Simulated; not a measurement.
# Y4In4Ag4, PBE: a self-consistent calculation at fixed positions

Program: an electronic-structure code (development build), plane waves with its own PAW datasets. The cell is a known structure type with other elements put in, then strained and with its atoms displaced. It was generated, and needn't be a real material.

## Input

Lengths are in Å, energies in eV and positions fractional. Keys for the starting density, mixing and convergence are left out.

```yaml
crystal:
  lattice:
    - [7.803672, -0.106307, 0.101599]
    - [-0.063305, 4.540195, -0.00531]
    - [0.110628, -0.009709, 8.589442]
  atoms:
    - { symbol: "Y", position: [0.040178, 0.249976, 0.684447] }
    - { symbol: "Y", position: [0.495491, 0.759214, 0.166998] }
    - { symbol: "Y", position: [0.519359, 0.314832, 0.830802] }
    - { symbol: "Y", position: [0.991089, 0.720907, 0.325795] }
    - { symbol: In, position: [0.273927, 0.275421, 0.377231] }
    - { symbol: In, position: [0.223719, 0.719372, 0.913344] }
    - { symbol: In, position: [0.785352, 0.270087, 0.081656] }
    - { symbol: In, position: [0.759556, 0.790846, 0.610549] }
    - { symbol: Ag, position: [0.139406, 0.205727, 0.061902] }
    - { symbol: Ag, position: [0.377859, 0.728753, 0.601608] }
    - { symbol: Ag, position: [0.653842, 0.262022, 0.440304] }
    - { symbol: Ag, position: [0.831091, 0.710066, 0.939484] }
kpoints:
  mp_grid: { grid: [3, 4, 2], shift: [0.5, 0.0, 0.5] }
magnetization:
  spin_polarized: false
scf:
  occupations: { method: fermi_dirac }
  lower_state_search: "off"
hamiltonian:
  pseudopotentials: { kind: paw }
  xc: pbe
basis:
  ecutwfc: 420
```

## Result

- Free energy: -68151.1318 eV per cell, -5679.2610 eV per atom (its zero depends on the PAW datasets)
- Energy extrapolated to zero smearing: -68150.9701 eV per cell
- Valence electrons: 172
- k-points at the start of the run: 12
- Spin: not polarised

Electrons near each atom are the smooth valence density's integral over a sphere (radii in Å: Y 1.40, In 1.40, Ag 1.40). The spheres may overlap, only waves up to 11 Å⁻¹ are summed, and the values aren't ionic charges.

| Atom | Electrons |
|---|---|
| Y 1 | 8.75 |
| Y 2 | 8.75 |
| Y 3 | 8.79 |
| Y 4 | 8.75 |
| In 5 | 11.52 |
| In 6 | 11.64 |
| In 7 | 11.73 |
| In 8 | 11.58 |
| Ag 9 | 18.14 |
| Ag 10 | 18.01 |
| Ag 11 | 18.00 |
| Ag 12 | 18.23 |

Long-wave Fourier components of the smooth valence density, as its integral over the cell times exp(-iG·r), in electrons:

| h k l | d, Å | Re | Im |
|---|---|---|---|
| 0 0 1 | 8.587 | 6.29 | 3.97 |
| 1 0 0 | 7.800 | 0.40 | 3.16 |
| 1 0 1 | 5.849 | 24.1 | -4.84 |
| 1 0 -1 | 5.701 | 25.6 | 2.08 |
| 0 1 0 | 4.539 | -9.05 | 0.17 |
| 0 0 2 | 4.294 | 33.0 | -3.47 |
| 0 1 -1 | 4.016 | 22.2 | 4.72 |
| 0 1 1 | 4.010 | -24.0 | -1.58 |
| 1 -1 0 | 3.971 | 6.03 | 1.60 |
| 2 0 0 | 3.900 | -24.3 | 0.03 |
| 1 1 0 | 3.877 | 1.52 | -5.24 |
| 1 0 2 | 3.803 | -0.30 | 10.8 |
| 1 0 -2 | 3.721 | 6.58 | 8.16 |
| 1 -1 1 | 3.624 | 5.48 | -3.26 |

This state isn't known to be the ground state.
